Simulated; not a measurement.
# Li2Br4Rb2Cl, r2SCAN: a self-consistent calculation at fixed positions

Program: an electronic-structure code (development build), plane waves with its own PAW datasets. The cell is a crystal's, with a point defect. It was generated, and needn't be a real material.

## Input

Lengths are in Å, energies in eV and positions fractional. Keys for the starting density, mixing and convergence are left out.

```yaml
crystal:
  lattice:
    - [-0.012852, 4.574416, 0.04247]
    - [8.048116, -2.309471, -0.331911]
    - [0.314539, -0.074488, -8.085583]
  atoms:
    - { symbol: Li, position: [0.121025, 0.2037, 0.261193] }
    - { symbol: Li, position: [0.923495, 0.814147, 0.755272] }
    - { symbol: Br, position: [0.004567, 0.002658, 0.998916] }
    - { symbol: Br, position: [0.000643, 0.004249, 0.486209] }
    - { symbol: Br, position: [0.261979, 0.598316, 0.759709] }
    - { symbol: Br, position: [0.703422, 0.406129, 0.247011] }
    - { symbol: Rb, position: [0.627394, 0.256474, 0.766889] }
    - { symbol: Rb, position: [0.376641, 0.736884, 0.258398] }
    - { symbol: Cl, position: [0.212543, 0.445698, 0.478214] }
kpoints:
  mp_grid: { grid: [4, 3, 3], shift: [0.0, 0.0, 0.0] }
magnetization:
  spin_polarized: false
scf:
  occupations: { method: fermi_dirac, width: 0.0131 }
  lower_state_search: "off"
hamiltonian:
  pseudopotentials: { kind: paw }
  xc: r2scan
basis:
  ecutwfc: 500
```

## Result

- Free energy: -19234.5209 eV per cell, -2137.1690 eV per atom (its zero depends on the PAW datasets)
- Energy extrapolated to zero smearing: -19234.5169 eV per cell
- Valence electrons: 59
- k-points at the start of the run: 19
- Spin: not polarised

Electrons near each atom are the smooth valence density's integral over a sphere (radii in Å: Li 1.40, Br 1.40, Rb 1.40, Cl 1.28). The spheres may overlap, only waves up to 11 Å⁻¹ are summed, and the values aren't ionic charges.

| Atom | Electrons |
|---|---|
| Li 1 | 2.61 |
| Li 2 | 2.48 |
| Br 3 | 6.12 |
| Br 4 | 6.15 |
| Br 5 | 6.03 |
| Br 6 | 6.06 |
| Rb 7 | 7.44 |
| Rb 8 | 7.47 |
| Cl 9 | 6.17 |

Long-wave Fourier components of the smooth valence density, as its integral over the cell times exp(-iG·r), in electrons:

| h k l | d, Å | Re | Im |
|---|---|---|---|
| 0 0 1 | 8.066 | -5.57 | -1.51 |
| 0 1 0 | 8.024 | -2.94 | -2.45 |
| 0 1 1 | 5.922 | 7.88 | 2.31 |
| 0 1 -1 | 5.481 | 2.38 | 0.29 |
| 1 -1 0 | 4.404 | 1.83 | 4.56 |
| 1 0 0 | 4.393 | 4.01 | -5.64 |
| 0 0 2 | 4.033 | -10.3 | 4.72 |
| 0 2 0 | 4.012 | 1.42 | 2.51 |
| 1 -1 -1 | 3.930 | -4.39 | -3.64 |
| 1 0 1 | 3.864 | -3.79 | 5.89 |
| 1 0 -1 | 3.852 | 1.09 | 4.03 |
| 1 -1 1 | 3.804 | 2.51 | -7.00 |
| 0 1 2 | 3.721 | 10.5 | -2.38 |
| 0 2 1 | 3.708 | 0.50 | -3.42 |

This state isn't known to be the ground state.
